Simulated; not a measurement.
# F4K2Co, r2SCAN +U: a self-consistent calculation at fixed positions

Program: an electronic-structure code (development build), plane waves with its own PAW datasets. The cell is a known structure type with other elements put in, at an estimated volume. It was generated, and needn't be a real material.

## Input

Lengths are in Å, energies in eV and positions fractional. Keys for the starting density, mixing and convergence are left out.

```yaml
crystal:
  lattice:
    - [0.0, 4.123047, 0.0]
    - [4.123047, 0.0, 0.0]
    - [2.061524, 2.061524, -6.328236]
  atoms:
    - { symbol: F, position: [0.0, 0.5, 0.0] }
    - { symbol: F, position: [0.5, 0.0, 0.0] }
    - { symbol: K, position: [0.3569, 0.3569, 0.2862] }
    - { symbol: K, position: [0.6431, 0.6431, 0.7138] }
    - { symbol: Co, position: [0.0, 0.0, 0.0] }
    - { symbol: F, position: [0.1523, 0.1523, 0.6954] }
    - { symbol: F, position: [0.8477, 0.8477, 0.3046] }
kpoints:
  mp_grid: { grid: [5, 5, 3], shift: [0.5, 0.5, 0.0] }
magnetization:
  spin_polarized: true
scf:
  occupations: { method: fermi_dirac }
hamiltonian:
  pseudopotentials: { kind: paw }
  xc: r2scan
  hubbard:
    projectors: all-electron-ortho-atomic
    sites: [{ species: Co, l: d, u_eff: 1.97 }]
basis:
  ecutwfc: 500
```

## Result

- Free energy: -11462.6163 eV per cell, -1637.5166 eV per atom (its zero depends on the PAW datasets)
- Energy extrapolated to zero smearing: -11462.6163 eV per cell
- Valence electrons: 63
- k-points at the start of the run: 38 (the crystal's symmetry wasn't imposed)
- Spin: collinear
- Total spin moment of the cell: about 3.0 μB

Electrons near each atom are the smooth valence density's integral over a sphere (radii in Å: F 0.96, K 1.40, Co 1.39). The spheres may overlap, only waves up to 11 Å⁻¹ are summed, and the values aren't ionic charges. The spin moments are the program's own, from other spheres that don't overlap.

| Atom | Electrons | Spin moment, μB |
|---|---|---|
| F 1 | 6.77 | 0.05 |
| F 2 | 6.77 | 0.05 |
| K 3 | 7.83 | 0.00 |
| K 4 | 7.83 | 0.00 |
| Co 5 | 16.64 | 2.58 |
| F 6 | 6.75 | 0.04 |
| F 7 | 6.75 | 0.04 |

Eigenvalues of the Hubbard occupation matrices (spin up; spin down):

- Co 5 3d: 0.99 1.00 1.00 1.00 1.00; 0.04 0.07 0.11 1.00 1.00

Long-wave Fourier components of the smooth valence density, as its integral over the cell times exp(-iG·r), in electrons:

| h k l | d, Å | Re | Im |
|---|---|---|---|
| 0 0 1 | 6.328 | 21.0 | 0.00 |
| 0 1 1 | 3.920 | 13.3 | 0.00 |
| 1 0 1 | 3.920 | 13.3 | 0.00 |
| 0 1 0 | 3.920 | 13.3 | 0.00 |
| 1 0 0 | 3.920 | 13.3 | 0.00 |
| 0 0 2 | 3.164 | 5.69 | 0.00 |
| 0 1 2 | 2.949 | 10.7 | 0.00 |
| 1 0 2 | 2.949 | 10.6 | 0.00 |
| 0 1 -1 | 2.949 | 10.7 | 0.00 |
| 1 0 -1 | 2.949 | 10.7 | 0.00 |
| 1 -1 0 | 2.915 | 22.2 | 0.00 |
| 1 1 1 | 2.915 | 22.1 | 0.00 |
| 1 1 2 | 2.648 | -4.19 | 0.00 |
| 1 -1 1 | 2.648 | -4.15 | 0.00 |

This state isn't known to be the ground state.
